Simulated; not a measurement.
# CdTiO3, PBE: a self-consistent calculation at fixed positions

Program: an electronic-structure code (development build), plane waves with its own PAW datasets. The cell matches entry 1010902 of the Crystallography Open Database, at 1.036 times its volume per atom.

## Input

Lengths are in Å, energies in eV and positions fractional. Keys for the starting density, mixing and convergence are left out.

```yaml
crystal:
  lattice:
    - [3.794842, 0.0, 0.0]
    - [0.0, 3.794842, 0.0]
    - [0.0, 0.0, 3.794842]
  atoms:
    - { symbol: Cd, position: [0.0, 0.0, 0.0] }
    - { symbol: Ti, position: [0.5, 0.5, 0.5] }
    - { symbol: O, position: [0.0, 0.0, 0.5] }
    - { symbol: O, position: [0.5, 0.0, 0.0] }
    - { symbol: O, position: [0.0, 0.5, 0.0] }
kpoints:
  mp_grid: { grid: [5, 5, 5], shift: [0.0, 0.0, 0.0] }
magnetization:
  spin_polarized: false
scf:
  occupations: { method: fermi_dirac }
  lower_state_search: "off"
hamiltonian:
  pseudopotentials: { kind: paw }
  xc: pbe
basis:
  ecutwfc: 420
```

## Result

- Free energy: -12448.8955 eV per cell, -2489.7791 eV per atom (its zero depends on the PAW datasets)
- Energy extrapolated to zero smearing: -12448.7828 eV per cell
- Valence electrons: 50
- k-points at the start of the run: 10
- Spin: not polarised

Electrons near each atom are the smooth valence density's integral over a sphere (radii in Å: Cd 1.40, Ti 1.40, O 0.95). The spheres may overlap, only waves up to 11 Å⁻¹ are summed, and the values aren't ionic charges.

| Atom | Electrons |
|---|---|
| Cd 1 | 20.68 |
| Ti 2 | 10.22 |
| O 3 | 5.75 |
| O 4 | 5.75 |
| O 5 | 5.75 |

Long-wave Fourier components of the smooth valence density, as the integral over the cell of the density times exp(-iG·r), in electrons:

| h k l | d, Å | Re | Im |
|---|---|---|---|
| 0 0 1 | 3.795 | 12.0 | 0.00 |
| 0 1 0 | 3.795 | 12.0 | 0.00 |
| 1 0 0 | 3.795 | 12.0 | 0.00 |
| 0 1 1 | 2.683 | 14.8 | 0.00 |
| 0 1 -1 | 2.683 | 14.8 | 0.00 |
| 1 0 1 | 2.683 | 14.8 | 0.00 |
| 1 0 -1 | 2.683 | 14.8 | 0.00 |
| 1 1 0 | 2.683 | 14.8 | 0.00 |
| 1 -1 0 | 2.683 | 14.8 | 0.00 |
| 1 1 1 | 2.191 | -5.30 | 0.00 |
| 1 1 -1 | 2.191 | -5.30 | 0.00 |
| 1 -1 1 | 2.191 | -5.30 | 0.00 |
| 1 -1 -1 | 2.191 | -5.30 | 0.00 |
| 0 0 2 | 1.897 | 21.6 | 0.00 |

This state isn't known to be the ground state.
